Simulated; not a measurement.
# Au4Pb2P4, a composed functional: a self-consistent calculation at fixed positions

Program: an electronic-structure code (development build), plane waves with its own PAW datasets. The cell is strained, with displaced atoms. It was generated, and needn't be a real material.

## Input

Lengths are in Å, energies in eV and positions fractional. Keys for the starting density, mixing and convergence are left out.

```yaml
crystal:
  lattice:
    - [3.301091, 0.031996, -0.027289]
    - [1.594334, -5.7866, 0.023393]
    - [0.094591, 0.073076, -11.436296]
  atoms:
    - { symbol: Au, position: [0.220586, 0.551225, 0.757113] }
    - { symbol: Au, position: [0.773839, 0.450189, 0.248981] }
    - { symbol: Au, position: [0.004724, 0.000916, 0.003415] }
    - { symbol: Au, position: [0.998561, 0.991937, 0.501494] }
    - { symbol: Pb, position: [0.46329, 0.05428, 0.755848] }
    - { symbol: Pb, position: [0.518844, 0.941809, 0.253613] }
    - { symbol: P, position: [0.201405, 0.60566, 0.959333] }
    - { symbol: P, position: [0.789327, 0.413605, 0.455478] }
    - { symbol: P, position: [0.801336, 0.408655, 0.040664] }
    - { symbol: P, position: [0.204163, 0.587422, 0.540767] }
kpoints:
  mp_grid: { grid: [6, 3, 2], shift: [0.0, 0.0, 0.5] }
magnetization:
  spin_polarized: false
scf:
  occupations: { method: fermi_dirac, width: 0.0652 }
  lower_state_search: "off"
hamiltonian:
  pseudopotentials: { kind: paw }
  xc:
    exchange: { pbe: { weight: 1.0, kappa: 0.719, mu: 0.2201 } }
    correlation: pbe
basis:
  ecutwfc: 420
```

## Result

- Free energy: -79417.6527 eV per cell, -7941.7653 eV per atom (its zero depends on the PAW datasets)
- Energy extrapolated to zero smearing: -79417.6317 eV per cell
- Valence electrons: 124
- k-points at the start of the run: 18
- Spin: not polarised

Electrons near each atom are the smooth valence density's integral over a sphere (radii in Å: Au 1.40, Pb 1.40, P 1.39). The spheres may overlap, only waves up to 11 Å⁻¹ are summed, and the values aren't ionic charges.

| Atom | Electrons |
|---|---|
| Au 1 | 17.90 |
| Au 2 | 17.92 |
| Au 3 | 17.91 |
| Au 4 | 17.83 |
| Pb 5 | 11.93 |
| Pb 6 | 11.93 |
| P 7 | 4.99 |
| P 8 | 4.95 |
| P 9 | 4.90 |
| P 10 | 4.94 |

Long-wave Fourier components of the smooth valence density, as its integral over the cell times exp(-iG·r), in electrons:

| h k l | d, Å | Re | Im |
|---|---|---|---|
| 0 0 1 | 11.434 | 1.15 | -0.35 |
| 0 1 0 | 5.801 | 10.8 | 1.44 |
| 0 0 2 | 5.717 | -9.90 | 1.75 |
| 0 1 -1 | 5.200 | 3.95 | -0.79 |
| 0 1 1 | 5.148 | -4.68 | -0.65 |
| 0 1 -2 | 4.098 | 30.7 | 1.45 |
| 0 1 2 | 4.047 | 29.6 | -0.35 |
| 0 0 3 | 3.812 | -2.42 | -0.47 |
| 0 1 -3 | 3.204 | 2.32 | -0.15 |
| 1 0 0 | 3.191 | 15.4 | -1.04 |
| 0 1 3 | 3.167 | 0.74 | -1.08 |
| 1 1 0 | 3.158 | 14.9 | -0.75 |
| 1 0 1 | 3.089 | 28.2 | -0.60 |
| 1 0 -1 | 3.058 | -27.7 | -1.43 |

This state isn't known to be the ground state.
